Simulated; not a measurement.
# Re2Al2Sr, r2SCAN: a self-consistent calculation at fixed positions

Program: an electronic-structure code (development build), plane waves with its own PAW datasets. The cell is a known structure type with other elements put in, at an estimated volume. It was generated, and needn't be a real material.

## Input

Lengths are in Å, energies in eV and positions fractional. Keys for the starting density, mixing and convergence are left out.

```yaml
crystal:
  lattice:
    - [2.088096, 3.616687, 0.0]
    - [-2.088096, 3.616687, 0.0]
    - [0.0, 0.0, 6.815833]
  atoms:
    - { symbol: Re, position: [0.3333, 0.3334, 0.27192] }
    - { symbol: Re, position: [0.6667, 0.6666, 0.72808] }
    - { symbol: Al, position: [0.3333, 0.3334, 0.6387] }
    - { symbol: Al, position: [0.6667, 0.6666, 0.3613] }
    - { symbol: Sr, position: [0.0, 0.0, 0.0] }
kpoints:
  mp_grid: { grid: [5, 5, 3], shift: [0.0, 0.0, 0.5] }
magnetization:
  spin_polarized: false
scf:
  occupations: { method: fermi_dirac, width: 0.0377 }
  lower_state_search: "off"
hamiltonian:
  pseudopotentials: { kind: paw }
  xc: r2scan
basis:
  ecutwfc: 500
```

## Result

- Free energy: -26391.4532 eV per cell, -5278.2906 eV per atom (its zero depends on the PAW datasets)
- Energy extrapolated to zero smearing: -26391.4384 eV per cell
- Valence electrons: 46
- k-points at the start of the run: 24
- Spin: not polarised

Electrons near each atom are the smooth valence density's integral over a sphere (radii in Å: Re 1.40, Al 1.40, Sr 1.40). The spheres may overlap, only waves up to 11 Å⁻¹ are summed, and the values aren't ionic charges.

| Atom | Electrons |
|---|---|
| Re 1 | 13.79 |
| Re 2 | 13.79 |
| Al 3 | 2.59 |
| Al 4 | 2.59 |
| Sr 5 | 8.25 |

Long-wave Fourier components of the smooth valence density, as its integral over the cell times exp(-iG·r), in electrons:

| h k l | d, Å | Re | Im |
|---|---|---|---|
| 0 0 1 | 6.816 | 1.76 | 0.00 |
| 0 1 0 | 3.617 | -5.20 | 0.00 |
| 1 0 0 | 3.617 | -5.18 | 0.00 |
| 1 1 0 | 3.617 | -5.18 | 0.00 |
| 0 0 2 | 3.408 | -13.0 | 0.00 |
| 0 1 1 | 3.195 | -7.59 | 0.00 |
| 0 1 -1 | 3.195 | 20.8 | 0.00 |
| 1 0 1 | 3.195 | -7.60 | 0.00 |
| 1 0 -1 | 3.195 | 20.8 | 0.00 |
| 1 1 1 | 3.195 | 20.8 | 0.00 |
| 1 1 -1 | 3.195 | -7.60 | 0.00 |
| 0 1 2 | 2.480 | 12.9 | 0.00 |
| 0 1 -2 | 2.480 | 6.95 | 0.00 |
| 1 0 2 | 2.480 | 12.9 | 0.00 |

This state isn't known to be the ground state.
